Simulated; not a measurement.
# SnTe4Cu2Zn, PBE: a self-consistent calculation at fixed positions

Program: an electronic-structure code (development build), plane waves with its own PAW datasets. The cell is a known structure type with other elements put in, then strained and with its atoms displaced. It was generated, and needn't be a real material.

## Input

Lengths are in Å, energies in eV and positions fractional. Keys for the starting density, mixing and convergence are left out.

```yaml
crystal:
  lattice:
    - [0.05615, 5.801021, -0.161608]
    - [5.895872, 0.05615, 0.073356]
    - [2.902904, 3.089645, -6.063449]
  atoms:
    - { symbol: Sn, position: [0.510873, 0.514934, 0.977772] }
    - { symbol: Te, position: [0.609248, 0.644194, 0.267272] }
    - { symbol: Te, position: [0.383507, 0.899792, 0.723494] }
    - { symbol: Te, position: [0.113582, 0.095482, 0.269076] }
    - { symbol: Te, position: [0.909581, 0.359169, 0.729784] }
    - { symbol: Cu, position: [0.748554, 0.267196, 0.507693] }
    - { symbol: Cu, position: [0.229985, 0.768836, 0.499543] }
    - { symbol: Zn, position: [0.015577, 0.995519, 0.017886] }
kpoints:
  mp_grid: { grid: [4, 4, 3], shift: [0.0, 0.5, 0.5] }
magnetization:
  spin_polarized: false
scf:
  occupations: { method: fermi_dirac }
  lower_state_search: "off"
hamiltonian:
  pseudopotentials: { kind: paw }
  xc: pbe
basis:
  ecutwfc: 420
```

## Result

- Free energy: -50513.9945 eV per cell, -6314.2493 eV per atom (its zero depends on the PAW datasets)
- Energy extrapolated to zero smearing: -50513.9838 eV per cell
- Valence electrons: 128
- k-points at the start of the run: 24
- Spin: not polarised

Electrons near each atom are the smooth valence density's integral over a sphere (radii in Å: Sn 1.40, Te 1.40, Cu 1.40, Zn 1.40). The spheres may overlap, only waves up to 11 Å⁻¹ are summed, and the values aren't ionic charges.

| Atom | Electrons |
|---|---|
| Sn 1 | 12.36 |
| Te 2 | 14.28 |
| Te 3 | 14.32 |
| Te 4 | 14.34 |
| Te 5 | 14.30 |
| Cu 6 | 18.72 |
| Cu 7 | 18.92 |
| Zn 8 | 11.51 |

Long-wave Fourier components of the smooth valence density, as its integral over the cell times exp(-iG·r), in electrons:

| h k l | d, Å | Re | Im |
|---|---|---|---|
| 0 0 1 | 6.011 | -20.0 | 1.09 |
| 0 1 0 | 5.346 | 4.40 | 1.83 |
| 1 0 1 | 5.335 | -2.45 | -0.84 |
| 0 1 1 | 5.240 | 4.08 | -2.21 |
| 1 0 0 | 5.111 | 2.24 | -2.04 |
| 1 1 1 | 4.174 | -12.8 | -0.23 |
| 1 -1 0 | 4.091 | -12.2 | -3.16 |
| 1 -1 1 | 3.474 | 47.8 | -37.1 |
| 1 1 2 | 3.464 | 47.9 | 37.3 |
| 1 1 0 | 3.394 | 47.5 | -44.3 |
| 1 0 2 | 3.384 | 1.58 | -2.86 |
| 0 1 -1 | 3.354 | -5.73 | 3.59 |
| 1 -1 -1 | 3.296 | 48.9 | 44.0 |
| 0 1 2 | 3.275 | -5.16 | -3.79 |

This state isn't known to be the ground state.
